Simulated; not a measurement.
# NiAlF5, PBEsol +U: a self-consistent calculation at fixed positions

Program: an electronic-structure code (development build), plane waves with its own PAW datasets. The cell is a known structure type with other elements put in, then strained and with its atoms displaced. It was generated, and needn't be a real material.

## Input

Lengths are in Å, energies in eV and positions fractional. Keys for the starting density, mixing and convergence are left out.

```yaml
crystal:
  lattice:
    - [-0.066785, -0.036073, 3.486691]
    - [3.615992, -3.227452, 1.706016]
    - [3.540033, 3.058014, -1.843017]
  atoms:
    - { symbol: Ni, position: [0.004182, 0.013389, 0.002761] }
    - { symbol: Al, position: [0.015109, 0.486468, 0.494316] }
    - { symbol: F, position: [0.995642, 0.746184, 0.745148] }
    - { symbol: F, position: [0.980273, 0.266936, 0.248051] }
    - { symbol: F, position: [0.514825, 0.493122, 0.511475] }
    - { symbol: F, position: [0.727333, 0.785936, 0.210076] }
    - { symbol: F, position: [0.292334, 0.209753, 0.771917] }
kpoints:
  mp_grid: { grid: [6, 4, 4], shift: [0.0, 0.0, 0.5] }
magnetization:
  spin_polarized: true
scf:
  occupations: { method: fermi_dirac }
hamiltonian:
  pseudopotentials: { kind: paw }
  xc: pbesol
  hubbard:
    projectors: all-electron-ortho-atomic
    sites: [{ species: Ni, l: d, u_eff: 5.42 }]
    double_counting: amf
basis:
  ecutwfc: 420
```

## Result

- Free energy: -10338.6676 eV per cell, -1476.9525 eV per atom (its zero depends on the PAW datasets)
- Energy extrapolated to zero smearing: -10338.6676 eV per cell
- Valence electrons: 56
- k-points at the start of the run: 48
- Spin: collinear, with every site's spin moment under 0.01 μB

Electrons near each atom are the smooth valence density's integral over a sphere (radii in Å: Ni 1.38, Al 1.40, F 0.96). The spheres may overlap, only waves up to 11 Å⁻¹ are summed, and the values aren't ionic charges.

| Atom | Electrons |
|---|---|
| Ni 1 | 17.53 |
| Al 2 | 5.72 |
| F 3 | 6.78 |
| F 4 | 6.87 |
| F 5 | 6.85 |
| F 6 | 6.74 |
| F 7 | 6.78 |

Eigenvalues of the Hubbard occupation matrices (spin up; spin down):

- Ni 1 3d: 0.08 0.99 1.00 1.00 1.00; 0.08 0.99 1.00 1.00 1.00

Long-wave Fourier components of the smooth valence density, as its integral over the cell times exp(-iG·r), in electrons:

| h k l | d, Å | Re | Im |
|---|---|---|---|
| 0 1 0 | 4.815 | 9.97 | -1.57 |
| 0 0 1 | 4.596 | 10.1 | 0.32 |
| 0 1 1 | 3.573 | 20.7 | -0.45 |
| 1 0 -1 | 3.181 | 6.94 | 1.13 |
| 0 1 -1 | 3.122 | 20.6 | -0.48 |
| 1 1 0 | 3.085 | 7.21 | -1.22 |
| 1 1 -1 | 3.071 | 16.9 | -0.99 |
| 1 0 0 | 3.015 | 17.0 | 1.08 |
| 0 2 0 | 2.408 | -1.28 | -0.98 |
| 1 -1 -1 | 2.371 | -4.43 | 0.56 |
| 1 0 -2 | 2.342 | -3.82 | -0.17 |
| 1 2 0 | 2.316 | -4.81 | -2.05 |
| 0 0 2 | 2.298 | -1.39 | -2.39 |
| 0 2 1 | 2.261 | 10.5 | -2.10 |

This state isn't known to be the ground state.
